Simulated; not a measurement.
# F12Cu2Sn2, PBE +U: a self-consistent calculation at fixed positions

Program: an electronic-structure code (development build), plane waves with its own PAW datasets. The cell matches entry 1537437 of the Crystallography Open Database, at 1.047 times its volume per atom.

## Input

Lengths are in Å, energies in eV and positions fractional. Keys for the starting density, mixing and convergence are left out.

```yaml
crystal:
  lattice:
    - [2.60459153, 1.50375813, 4.67777531]
    - [-5.20918306, 3.00751626, 9.35555062]
    - [0.0, -3.00752641, 4.67777531]
  atoms:
    - { symbol: F, position: [0.421, 0.4045, 0.019] }
    - { symbol: F, position: [0.421, 0.9045, 0.019] }
    - { symbol: F, position: [0.019, 0.2105, 0.809] }
    - { symbol: F, position: [0.019, 0.7105, 0.809] }
    - { symbol: F, position: [0.809, 0.0095, 0.421] }
    - { symbol: F, position: [0.809, 0.5095, 0.421] }
    - { symbol: F, position: [0.579, 0.0955, 0.981] }
    - { symbol: F, position: [0.579, 0.5955, 0.981] }
    - { symbol: F, position: [0.981, 0.2895, 0.191] }
    - { symbol: F, position: [0.981, 0.7895, 0.191] }
    - { symbol: F, position: [0.191, 0.4905, 0.579] }
    - { symbol: F, position: [0.191, 0.9905, 0.579] }
    - { symbol: Cu, position: [0.5, 0.25, 0.5] }
    - { symbol: Cu, position: [0.5, 0.75, 0.5] }
    - { symbol: Sn, position: [0.0, 0.0, 0.0] }
    - { symbol: Sn, position: [0.0, 0.5, 0.0] }
kpoints:
  mp_grid: { grid: [4, 2, 4], shift: [0.5, 0.0, 0.5] }
magnetization:
  spin_polarized: true
scf:
  occupations: { method: gaussian, width: 0.0242 }
hamiltonian:
  pseudopotentials: { kind: paw }
  xc: pbe
  hubbard:
    projectors: all-electron-ortho-atomic
    sites: [{ species: Cu, l: d, u: 7.64, j: 0.43 }]
basis:
  ecutwfc: 420
```

## Result

- Free energy: -34993.3171 eV per cell, -2187.0823 eV per atom (its zero depends on the PAW datasets)
- Energy extrapolated to zero smearing: -34993.3171 eV per cell
- Valence electrons: 150
- k-points at the start of the run: 16
- Spin: collinear
- Total spin moment of the cell: about -2.0 μB

Electrons near each atom are the smooth valence density's integral over a sphere (radii in Å: F 0.96, Cu 1.40, Sn 1.40). The spheres may overlap, only waves up to 11 Å⁻¹ are summed, and the values aren't ionic charges. The spin moments are the program's own, from other spheres that don't overlap.

| Atom | Electrons | Spin moment, μB |
|---|---|---|
| F 1 | 6.69 | -0.01 |
| F 2 | 6.69 | -0.01 |
| F 3 | 6.68 | -0.01 |
| F 4 | 6.68 | -0.01 |
| F 5 | 6.68 | -0.04 |
| F 6 | 6.68 | -0.04 |
| F 7 | 6.69 | -0.01 |
| F 8 | 6.69 | -0.01 |
| F 9 | 6.68 | -0.01 |
| F 10 | 6.68 | -0.01 |
| F 11 | 6.68 | -0.04 |
| F 12 | 6.68 | -0.04 |
| Cu 13 | 17.45 | -0.85 |
| Cu 14 | 17.45 | -0.85 |
| Sn 15 | 12.78 | 0.00 |
| Sn 16 | 12.78 | 0.00 |

Long-wave Fourier components of the smooth valence density, as its integral over the cell times exp(-iG·r), in electrons:

| h k l | d, Å | Re | Im |
|---|---|---|---|
| 1 2 1 | 4.678 | -11.3 | 0.00 |
| 0 0 1 | 4.295 | 0.08 | 0.00 |
| 0 2 0 | 4.295 | -0.07 | 0.00 |
| 0 2 1 | 3.795 | 41.6 | 0.00 |
| 1 0 1 | 3.795 | 41.5 | 0.00 |
| 1 2 0 | 3.795 | 41.5 | 0.00 |
| 1 2 2 | 2.769 | 49.6 | 0.00 |
| 1 4 1 | 2.769 | 49.7 | 0.00 |
| 2 2 1 | 2.769 | 49.5 | 0.00 |
| 1 -2 0 | 2.605 | 14.4 | 0.00 |
| 0 2 -1 | 2.605 | 14.3 | 0.00 |
| 1 0 -1 | 2.605 | 14.3 | 0.00 |
| 1 4 2 | 2.383 | -21.7 | 0.00 |
| 2 2 2 | 2.383 | -21.4 | 0.00 |

This state isn't known to be the ground state.
